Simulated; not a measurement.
# Co, LC-ωPBE: a self-consistent calculation at fixed positions

Program: an electronic-structure code (development build), plane waves with its own PAW datasets. The system is an isolated atom, molecule or cluster in a periodic box.

## Input

Lengths are in Å, energies in eV and positions fractional. Keys for the starting density, mixing and convergence are left out.

```yaml
crystal:
  lattice:
    - [10.223574, 0.0, 0.0]
    - [0.0, 9.473956, 0.0]
    - [0.0, 0.0, 10.074431]
  atoms:
    - { symbol: Co, position: [0.5, 0.5, 0.5], spin: 3.0 }
kpoints:
  mp_grid: { grid: [1, 1, 1], shift: [0, 0, 0] }
magnetization:
  spin_polarized: true
scf:
  occupations: { method: fermi_dirac, width: 0.0196 }
hamiltonian:
  pseudopotentials: { kind: paw }
  xc: lc_wpbe
basis:
  ecutwfc: 420
```

## Result

- Free energy: -5121.9444 eV per cell, -5121.9444 eV per atom (its zero depends on the PAW datasets)
- Energy extrapolated to zero smearing: -5121.9444 eV per cell
- Valence electrons: 17
- k-points at the start of the run: 1
- Spin: collinear
- Total spin moment of the cell: about 3.0 μB

Electrons near each atom are the smooth valence density's integral over a sphere (radii in Å: Co 1.39). The spheres may overlap, only waves up to 11 Å⁻¹ are summed, and the values aren't ionic charges. The spin moments are the program's own, from other spheres that don't overlap.

| Atom | Electrons | Spin moment, μB |
|---|---|---|
| Co 1 | 15.83 | 3.00 |

Long-wave Fourier components of the smooth valence density, as its integral over the cell times exp(-iG·r), in electrons:

| h k l | d, Å | Re | Im |
|---|---|---|---|
| 1 0 0 | 10.224 | -16.4 | 0.00 |
| 0 0 1 | 10.074 | -16.4 | 0.00 |
| 0 1 0 | 9.474 | -16.4 | 0.00 |
| 1 0 1 | 7.176 | 15.9 | 0.00 |
| 1 0 -1 | 7.176 | 15.9 | 0.00 |
| 1 1 0 | 6.949 | 15.9 | 0.00 |
| 1 -1 0 | 6.949 | 15.9 | 0.00 |
| 0 1 1 | 6.902 | 15.9 | 0.00 |
| 0 1 -1 | 6.902 | 15.9 | 0.00 |
| 1 1 1 | 5.720 | -15.4 | 0.00 |
| 1 1 -1 | 5.720 | -15.4 | 0.00 |
| 1 -1 1 | 5.720 | -15.4 | 0.00 |
| 1 -1 -1 | 5.720 | -15.4 | 0.00 |
| 2 0 0 | 5.112 | 15.1 | 0.00 |

This state isn't known to be the ground state.
